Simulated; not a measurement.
# Ca2Ni2Ga4, PBE: a self-consistent calculation at fixed positions

Program: an electronic-structure code (development build), plane waves with its own PAW datasets. The cell matches entry 8103269 of the Crystallography Open Database, at 0.995 times its volume per atom.

## Input

Lengths are in Å, energies in eV and positions fractional. Keys for the starting density, mixing and convergence are left out.

```yaml
crystal:
  lattice:
    - [4.050502, 0.0, 0.0]
    - [2.025251, -5.17263, 0.0]
    - [0.0, 0.0, -6.946683]
  atoms:
    - { symbol: Ca, position: [0.4421, 0.1158, 0.25] }
    - { symbol: Ca, position: [0.5579, 0.8842, 0.75] }
    - { symbol: Ni, position: [0.2814, 0.4372, 0.75] }
    - { symbol: Ni, position: [0.7186, 0.5628, 0.25] }
    - { symbol: Ga, position: [0.1608, 0.6784, 0.4432] }
    - { symbol: Ga, position: [0.8392, 0.3216, 0.9432] }
    - { symbol: Ga, position: [0.8392, 0.3216, 0.5568] }
    - { symbol: Ga, position: [0.1608, 0.6784, 0.0568] }
kpoints:
  mp_grid: { grid: [5, 4, 3], shift: [0.0, 0.5, 0.5] }
magnetization:
  spin_polarized: false
scf:
  occupations: { method: fermi_dirac }
  lower_state_search: "off"
hamiltonian:
  pseudopotentials: { kind: paw }
  xc: pbe
basis:
  ecutwfc: 420
```

## Result

- Free energy: -30449.3165 eV per cell, -3806.1646 eV per atom (its zero depends on the PAW datasets)
- Energy extrapolated to zero smearing: -30449.2478 eV per cell
- Valence electrons: 108
- k-points at the start of the run: 20
- Spin: not polarised

Electrons near each atom are the smooth valence density's integral over a sphere (radii in Å: Ca 1.40, Ni 1.38, Ga 1.40). The spheres may overlap, only waves up to 11 Å⁻¹ are summed, and the values aren't ionic charges.

| Atom | Electrons |
|---|---|
| Ca 1 | 8.51 |
| Ca 2 | 8.51 |
| Ni 3 | 17.82 |
| Ni 4 | 17.82 |
| Ga 5 | 12.13 |
| Ga 6 | 12.13 |
| Ga 7 | 12.13 |
| Ga 8 | 12.13 |

Long-wave Fourier components of the smooth valence density, as its integral over the cell times exp(-iG·r), in electrons:

| h k l | d, Å | Re | Im |
|---|---|---|---|
| 0 1 0 | 5.173 | -38.0 | 0.00 |
| 0 1 1 | 4.149 | 15.7 | 0.00 |
| 0 1 -1 | 4.149 | -15.7 | 0.00 |
| 1 0 0 | 3.772 | 3.35 | 0.00 |
| 1 1 0 | 3.772 | 3.35 | 0.00 |
| 0 0 2 | 3.473 | -12.1 | 0.00 |
| 1 0 1 | 3.315 | 12.4 | 0.00 |
| 1 0 -1 | 3.315 | -12.4 | 0.00 |
| 1 1 1 | 3.315 | -12.4 | 0.00 |
| 1 1 -1 | 3.315 | 12.4 | 0.00 |
| 0 1 2 | 2.884 | 4.94 | 0.00 |
| 0 1 -2 | 2.884 | 4.94 | 0.00 |
| 1 2 0 | 2.626 | -23.7 | 0.00 |
| 1 -1 0 | 2.626 | -23.7 | 0.00 |

This state isn't known to be the ground state.
